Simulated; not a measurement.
# Ge4Tb2, PBE: a self-consistent calculation at fixed positions

Program: an electronic-structure code (development build), plane waves with its own PAW datasets. The cell is a known structure type with other elements put in, then strained and with its atoms displaced. It was generated, and needn't be a real material.

## Input

Lengths are in Å, energies in eV and positions fractional. Keys for the starting density, mixing and convergence are left out.

```yaml
crystal:
  lattice:
    - [0.09345, 4.2099, -0.022919]
    - [4.293692, 0.09345, -0.090755]
    - [2.346431, 2.190277, -6.984055]
  atoms:
    - { symbol: Ge, position: [0.417069, 0.444358, 0.156789] }
    - { symbol: Ge, position: [0.155246, 0.704052, 0.656816] }
    - { symbol: Ge, position: [0.315622, 0.805309, 0.319531] }
    - { symbol: Ge, position: [0.563185, 0.542341, 0.833994] }
    - { symbol: Tb, position: [0.966823, 0.019264, 0.974371], spin: 6.0 }
    - { symbol: Tb, position: [0.768342, 0.215554, 0.524836], spin: -6.0 }
kpoints:
  mp_grid: { grid: [5, 5, 3], shift: [0.5, 0.0, 0.5] }
magnetization:
  spin_polarized: true
scf:
  occupations: { method: fermi_dirac }
hamiltonian:
  pseudopotentials: { kind: paw }
  xc: pbe
basis:
  ecutwfc: 420
```

## Result

- Free energy: -37069.5818 eV per cell, -6178.2636 eV per atom (its zero depends on the PAW datasets)
- Energy extrapolated to zero smearing: -37069.3744 eV per cell
- Valence electrons: 94
- k-points at the start of the run: 38
- Spin: collinear
- Total spin moment of the cell: about 0.0 μB

Electrons near each atom are the smooth valence density's integral over a sphere (radii in Å: Ge 1.40, Tb 1.40). The spheres may overlap, only waves up to 11 Å⁻¹ are summed, and the values aren't ionic charges. The spin moments are the program's own, from other spheres that don't overlap.

| Atom | Electrons | Spin moment, μB |
|---|---|---|
| Ge 1 | 13.32 | 0.00 |
| Ge 2 | 13.31 | 0.01 |
| Ge 3 | 13.26 | 0.00 |
| Ge 4 | 13.36 | 0.00 |
| Tb 5 | 16.82 | 5.74 |
| Tb 6 | 16.82 | -5.72 |

Long-wave Fourier components of the smooth valence density, as its integral over the cell times exp(-iG·r), in electrons:

| h k l | d, Å | Re | Im |
|---|---|---|---|
| 0 0 1 | 6.922 | 1.03 | 4.83 |
| 0 1 1 | 4.146 | -3.08 | -3.15 |
| 0 1 0 | 4.047 | -3.77 | 5.00 |
| 1 0 1 | 4.036 | -12.8 | 8.61 |
| 1 0 0 | 4.014 | -2.89 | -3.92 |
| 0 0 2 | 3.461 | 4.16 | -2.05 |
| 0 1 2 | 3.210 | 14.2 | -13.9 |
| 1 0 2 | 3.124 | 14.9 | 17.6 |
| 1 0 -1 | 3.094 | 10.3 | -11.1 |
| 0 1 -1 | 3.076 | 1.66 | 3.76 |
| 1 1 1 | 3.070 | -0.38 | 3.50 |
| 1 -1 0 | 2.939 | 0.27 | 5.52 |
| 1 1 2 | 2.847 | 31.6 | 4.06 |
| 1 1 0 | 2.768 | 47.3 | 4.19 |

This state isn't known to be the ground state. An open f shell has many self-consistent states, and a run often ends in a higher one.
